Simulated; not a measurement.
# TeS, HSE06: a self-consistent calculation at fixed positions

Program: an electronic-structure code (development build), plane waves with its own PAW datasets. The cell is a known structure type with other elements put in, then strained and with its atoms displaced. It was generated, and needn't be a real material.

## Input

Lengths are in Å, energies in eV and positions fractional. Keys for the starting density, mixing and convergence are left out.

```yaml
crystal:
  lattice:
    - [0.000801, 2.767759, 2.761533]
    - [2.762156, 0.004936, 2.757397]
    - [2.768368, 2.769835, -0.001275]
  atoms:
    - { symbol: Te, position: [0.505288, 0.521998, 0.481245] }
    - { symbol: S, position: [0.982558, 0.018311, 0.003283] }
kpoints:
  mp_grid: { grid: [3, 3, 3], shift: [0, 0, 0] }
magnetization:
  spin_polarized: false
scf:
  occupations: { method: gaussian, width: 0.0136 }
hamiltonian:
  pseudopotentials: { kind: paw }
  xc: hse06
basis:
  ecutwfc: 420
```

## Result

The hybrid ran on the mesh above. Its free energy and density were then corrected to a 6×6×6 mesh, by adding the change that a PBE run showed between the two meshes.

- Free energy: -7885.7374 eV per cell, -3942.8687 eV per atom (its zero depends on the PAW datasets)
- Valence electrons: 22
- k-points at the start of the run: 14
- Spin: not polarised

Electrons near each atom are the smooth valence density's integral over a sphere (radii in Å: Te 1.40, S 1.32). The spheres may overlap, only waves up to 11 Å⁻¹ are summed, and the values aren't ionic charges.

| Atom | Electrons |
|---|---|
| Te 1 | 14.02 |
| S 2 | 5.27 |

Long-wave Fourier components of the smooth valence density, as its integral over the cell times exp(-iG·r), in electrons:

| h k l | d, Å | Re | Im |
|---|---|---|---|
| 0 0 1 | 3.195 | -6.93 | -1.19 |
| 1 1 1 | 3.193 | -6.95 | 0.45 |
| 1 0 0 | 3.192 | -7.00 | 0.62 |
| 0 1 0 | 3.185 | -6.91 | 1.03 |
| 1 0 1 | 2.766 | 10.8 | 0.93 |
| 0 1 1 | 2.765 | 10.9 | -0.48 |
| 1 1 0 | 2.760 | 10.8 | -1.49 |
| 1 1 2 | 1.958 | 6.44 | 0.34 |
| 1 0 -1 | 1.955 | 6.44 | -0.79 |
| 2 1 1 | 1.955 | 6.44 | -0.45 |
| 1 -1 0 | 1.953 | 6.46 | 0.76 |
| 0 1 -1 | 1.953 | 6.31 | -1.54 |
| 1 2 1 | 1.951 | 6.36 | -1.20 |
| 2 1 2 | 1.669 | -4.40 | -0.13 |

This state isn't known to be the ground state.
